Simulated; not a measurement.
# Na3ZnSi, a composed functional: a self-consistent calculation at fixed positions

Program: an electronic-structure code (development build), plane waves with its own PAW datasets. The cell is a known structure type with other elements put in, at an estimated volume. It was generated, and needn't be a real material.

## Input

Lengths are in Å, energies in eV and positions fractional. Keys for the starting density, mixing and convergence are left out.

```yaml
crystal:
  lattice:
    - [4.481959, 0.0, 0.0]
    - [0.0, 4.481959, 0.0]
    - [0.0, 0.0, 4.481959]
  atoms:
    - { symbol: Na, position: [0.0, 0.5, 0.5] }
    - { symbol: Na, position: [0.5, 0.0, 0.5] }
    - { symbol: Na, position: [0.5, 0.5, 0.0] }
    - { symbol: Zn, position: [0.0, 0.0, 0.0] }
    - { symbol: Si, position: [0.5, 0.5, 0.5] }
kpoints:
  mp_grid: { grid: [2, 2, 2], shift: [0, 0, 0] }
magnetization:
  spin_polarized: false
scf:
  occupations: { method: fermi_dirac }
hamiltonian:
  pseudopotentials: { kind: paw }
  xc: { exchange: pbe, correlation: pbe, exx: { coeff: 0.329 } }
basis:
  ecutwfc: 420
```

## Result

The hybrid ran on the mesh above. Its free energy and density were then corrected to a 4×4×4 mesh, by adding the change that a PBE run showed between the two meshes.

- Free energy: -8408.5555 eV per cell, -1681.7111 eV per atom (its zero depends on the PAW datasets)
- Valence electrons: 43
- k-points at the start of the run: 4
- Spin: not polarised

Electrons near each atom are the smooth valence density's integral over a sphere (radii in Å: Na 1.40, Zn 1.40, Si 1.40). The spheres may overlap, only waves up to 11 Å⁻¹ are summed, and the values aren't ionic charges.

| Atom | Electrons |
|---|---|
| Na 1 | 8.90 |
| Na 2 | 8.90 |
| Na 3 | 8.90 |
| Zn 4 | 10.91 |
| Si 5 | 3.52 |

Long-wave Fourier components of the smooth valence density, as its integral over the cell times exp(-iG·r), in electrons:

| h k l | d, Å | Re | Im |
|---|---|---|---|
| 0 0 1 | 4.482 | -0.07 | 0.00 |
| 0 1 0 | 4.482 | -0.07 | 0.00 |
| 1 0 0 | 4.482 | -0.07 | 0.00 |
| 0 1 1 | 3.169 | 3.22 | 0.00 |
| 0 1 -1 | 3.169 | 3.22 | 0.00 |
| 1 0 1 | 3.169 | 3.22 | 0.00 |
| 1 0 -1 | 3.169 | 3.22 | 0.00 |
| 1 1 0 | 3.169 | 3.22 | 0.00 |
| 1 -1 0 | 3.169 | 3.22 | 0.00 |
| 1 1 1 | 2.588 | 25.8 | 0.00 |
| 1 1 -1 | 2.588 | 25.8 | 0.00 |
| 1 -1 1 | 2.588 | 25.8 | 0.00 |
| 1 -1 -1 | 2.588 | 25.8 | 0.00 |
| 0 0 2 | 2.241 | 24.4 | 0.00 |

A later search on this cell and these settings reached a state 18 meV per atom lower, so the state above isn't the ground state.
